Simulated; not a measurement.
# O8YCu4Ba2, PBE +U: a self-consistent calculation at fixed positions

Program: an electronic-structure code (development build), plane waves with its own PAW datasets. The cell is strained, with displaced atoms. It was generated, and needn't be a real material.

## Input

Lengths are in Å, energies in eV and positions fractional. Keys for the starting density, mixing and convergence are left out.

```yaml
crystal:
  lattice:
    - [-3.926675, 0.054309, -0.028393]
    - [0.054737, -3.956225, -0.012225]
    - [0.073231, 2.021088, 14.016413]
  atoms:
    - { symbol: O, position: [0.97045, 0.134148, 0.287952] }
    - { symbol: O, position: [0.995037, 0.849588, 0.711809] }
    - { symbol: O, position: [0.990942, 0.74288, 0.437994] }
    - { symbol: O, position: [0.020766, 0.260438, 0.565455] }
    - { symbol: "Y", position: [0.494086, 0.495449, 0.996394] }
    - { symbol: Cu, position: [0.01625, 0.071076, 0.122915] }
    - { symbol: Cu, position: [0.012927, 0.952385, 0.874197] }
    - { symbol: O, position: [0.481616, 0.029362, 0.102306] }
    - { symbol: O, position: [0.504628, 0.941767, 0.894579] }
    - { symbol: Ba, position: [0.491421, 0.613616, 0.270653] }
    - { symbol: Ba, position: [0.483402, 0.353189, 0.738012] }
    - { symbol: O, position: [0.997251, 0.571726, 0.103735] }
    - { symbol: O, position: [0.004739, 0.486993, 0.894187] }
    - { symbol: Cu, position: [0.007485, 0.208054, 0.427168] }
    - { symbol: Cu, position: [0.009687, 0.800956, 0.581057] }
kpoints:
  mp_grid: { grid: [5, 5, 2], shift: [0.0, 0.0, 0.5] }
magnetization:
  spin_polarized: true
scf:
  occupations: { method: fermi_dirac }
hamiltonian:
  pseudopotentials: { kind: paw }
  xc: pbe
  hubbard:
    projectors: all-electron-ortho-atomic
    sites: [{ species: Cu, l: d, u_eff: 2.02 }]
basis:
  ecutwfc: 420
```

## Result

- Free energy: -46790.4582 eV per cell, -3119.3639 eV per atom (its zero depends on the PAW datasets)
- Energy extrapolated to zero smearing: -46790.3915 eV per cell
- Valence electrons: 155
- k-points at the start of the run: 25
- Spin: collinear, with every site's spin moment under 0.01 μB

Electrons near each atom are the smooth valence density's integral over a sphere (radii in Å: O 0.95, Y 1.40, Cu 1.40, Ba 1.40). The spheres may overlap, only waves up to 11 Å⁻¹ are summed, and the values aren't ionic charges.

| Atom | Electrons |
|---|---|
| O 1 | 5.58 |
| O 2 | 5.62 |
| O 3 | 5.58 |
| O 4 | 5.59 |
| Y 5 | 8.82 |
| Cu 6 | 18.98 |
| Cu 7 | 18.99 |
| O 8 | 5.64 |
| O 9 | 5.65 |
| Ba 10 | 7.37 |
| Ba 11 | 7.39 |
| O 12 | 5.63 |
| O 13 | 5.66 |
| Cu 14 | 19.00 |
| Cu 15 | 19.12 |

Long-wave Fourier components of the smooth valence density, as its integral over the cell times exp(-iG·r), in electrons:

| h k l | d, Å | Re | Im |
|---|---|---|---|
| 0 0 1 | 14.009 | 7.10 | 1.65 |
| 0 0 2 | 7.005 | 17.9 | 0.13 |
| 0 0 3 | 4.670 | -21.1 | -0.16 |
| 1 0 0 | 3.925 | 67.1 | -5.47 |
| 0 1 -1 | 3.920 | 24.8 | -0.46 |
| 0 1 0 | 3.913 | 31.1 | -0.31 |
| 1 0 -1 | 3.794 | -23.8 | -1.96 |
| 1 0 1 | 3.765 | -21.7 | -0.16 |
| 0 1 -2 | 3.650 | -8.89 | 0.75 |
| 0 1 1 | 3.634 | -12.8 | 1.72 |
| 0 0 4 | 3.502 | -38.9 | -0.86 |
| 1 0 -2 | 3.446 | 19.8 | -0.03 |
| 1 0 2 | 3.403 | 15.6 | -3.58 |
| 0 1 -3 | 3.241 | 3.75 | 2.85 |

This state isn't known to be the ground state.
